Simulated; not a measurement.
# Fe2S2, PBE: a self-consistent calculation at fixed positions

Program: an electronic-structure code (development build), plane waves with its own PAW datasets. The cell is a known structure type with other elements put in, at an estimated volume. It was generated, and needn't be a real material.

## Input

Lengths are in Å, energies in eV and positions fractional. Keys for the starting density, mixing and convergence are left out.

```yaml
crystal:
  lattice:
    - [0.0, 2.481735, 2.481735]
    - [2.481735, 0.0, 2.481735]
    - [4.96347, 4.96347, 0.0]
  atoms:
    - { symbol: Fe, position: [0.0, 0.0, 0.0], spin: 2.28, spin_axis: [0.61422, 0.48043, -0.62604] }
    - { symbol: S, position: [0.5, 0.5, 0.25] }
    - { symbol: Fe, position: [0.0, 0.0, 0.5], spin: 2.28, spin_axis: [0.40861, 0.87153, 0.27105] }
    - { symbol: S, position: [0.5, 0.5, 0.75] }
kpoints:
  mp_grid: { grid: [6, 6, 3], shift: [0.0, 0.0, 0.5] }
magnetization:
  noncollinear: true
  spin_orbit: false
scf:
  occupations: { method: fermi_dirac }
hamiltonian:
  pseudopotentials: { kind: paw }
  xc: pbe
basis:
  ecutwfc: 420
```

## Result

The moments were held by a constraint that the input above leaves out: spin_locking {"lock_directions": true}.

- Free energy: -10765.5664 eV per cell, -2691.3916 eV per atom (its zero depends on the PAW datasets)
- Energy extrapolated to zero smearing: -10765.4768 eV per cell
- Valence electrons: 44
- k-points at the start of the run: 16
- Spin: spinor wavefunctions
- Total spin moment of the cell: about (3.5, 4.6, -1.2) μB

Electrons near each atom are the smooth valence density's integral over a sphere (radii in Å: Fe 1.40, S 1.32). The spheres may overlap, only waves up to 11 Å⁻¹ are summed, and the values aren't ionic charges. The spin moments are the program's own, under a smooth weight round each atom that overlaps its neighbours', so an atom can show some of a neighbour's spin and they needn't add up to the total.

| Atom | Electrons | Spin moment (x, y, z), μB |
|---|---|---|
| Fe 1 | 15.36 | 1.84, 1.45, -1.85 |
| S 2 | 5.48 | 0.12, 0.16, -0.04 |
| Fe 3 | 15.36 | 1.23, 2.60, 0.79 |
| S 4 | 5.48 | 0.12, 0.16, -0.04 |

Long-wave Fourier components of the smooth valence density, as the integral over the cell of the density times exp(-iG·r), in electrons:

| h k l | d, Å | Re | Im |
|---|---|---|---|
| 0 0 2 | 2.866 | 17.3 | 0.00 |
| 0 1 0 | 2.866 | 17.3 | 0.00 |
| 1 1 2 | 2.866 | 17.3 | 0.00 |
| 1 0 0 | 2.866 | 17.3 | 0.00 |
| 0 1 2 | 2.482 | 23.6 | 0.00 |
| 1 0 2 | 2.482 | 23.6 | 0.00 |
| 1 1 0 | 2.482 | 23.6 | 0.00 |
| 1 1 4 | 1.755 | 15.4 | 0.00 |
| 1 2 2 | 1.755 | 15.4 | 0.00 |
| 1 -1 0 | 1.755 | 15.4 | 0.00 |
| 0 1 -2 | 1.755 | 15.4 | 0.00 |
| 2 1 2 | 1.755 | 15.4 | 0.00 |
| 1 0 -2 | 1.755 | 15.4 | 0.00 |
| 1 -1 2 | 1.496 | 12.0 | 0.00 |
